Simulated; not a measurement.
# Mn2N2, PBE +U: a self-consistent calculation at fixed positions

Program: an electronic-structure code (development build), plane waves with its own PAW datasets. The cell is a known structure type with other elements put in, at an estimated volume. It was generated, and needn't be a real material.

## Input

Lengths are in Å, energies in eV and positions fractional. Keys for the starting density, mixing and convergence are left out.

```yaml
crystal:
  lattice:
    - [4.36622583, 2.18311292, 2.18311292]
    - [2.18311292, 4.36622583, 2.18311292]
    - [2.18311292, 2.18311292, 4.36622583]
  atoms:
    - { symbol: Mn, position: [0.0, 0.0, 0.0], spin: 4.5 }
    - { symbol: Mn, position: [0.5, 0.5, 0.5], spin: 4.5 }
    - { symbol: "N", position: [0.25, 0.25, 0.25] }
    - { symbol: "N", position: [0.75, 0.75, 0.75] }
kpoints:
  mp_grid: { grid: [7, 7, 7], shift: [0.5, 0.5, 0.5] }
magnetization:
  spin_polarized: true
scf:
  occupations: { method: fermi_dirac, width: 0.0279 }
hamiltonian:
  pseudopotentials: { kind: paw }
  xc: pbe
  hubbard:
    sites: [{ species: Mn, l: d, u_eff: 4.48 }]
    projectors: all-electron-ortho-atomic
basis:
  ecutwfc: 420
```

## Result

- Free energy: -8562.2501 eV per cell, -2140.5625 eV per atom (its zero depends on the PAW datasets)
- Energy extrapolated to zero smearing: -8562.2491 eV per cell
- Valence electrons: 40
- k-points at the start of the run: 44
- Spin: collinear
- Total spin moment of the cell: about 8.0 μB

Electrons near each atom are the smooth valence density's integral over a sphere (radii in Å: Mn 1.40, N 1.02). The spheres may overlap, only waves up to 11 Å⁻¹ are summed, and the values aren't ionic charges. The spin moments are the program's own, from other spheres that don't overlap.

| Atom | Electrons | Spin moment, μB |
|---|---|---|
| Mn 1 | 14.43 | 3.88 |
| Mn 2 | 14.43 | 3.88 |
| N 3 | 4.83 | -0.32 |
| N 4 | 4.83 | -0.32 |

Long-wave Fourier components of the smooth valence density, as its integral over the cell times exp(-iG·r), in electrons:

| h k l | d, Å | Re | Im |
|---|---|---|---|
| 2 2 2 | 2.521 | 12.6 | 0.00 |
| 1 0 1 | 2.521 | 12.6 | 0.00 |
| 1 1 0 | 2.521 | 12.6 | 0.00 |
| 0 1 1 | 2.521 | 12.6 | 0.00 |
| 1 1 2 | 2.183 | 21.1 | 0.00 |
| 2 1 1 | 2.183 | 21.1 | 0.00 |
| 1 2 1 | 2.183 | 21.1 | 0.00 |
| 3 2 3 | 1.544 | 13.2 | 0.00 |
| 2 3 3 | 1.544 | 13.2 | 0.00 |
| 3 3 2 | 1.544 | 13.2 | 0.00 |
| 0 1 -1 | 1.544 | 13.2 | 0.00 |
| 1 0 -1 | 1.544 | 13.2 | 0.00 |
| 1 -1 0 | 1.544 | 13.2 | 0.00 |
| 3 3 4 | 1.317 | 7.10 | 0.00 |

This state isn't known to be the ground state.
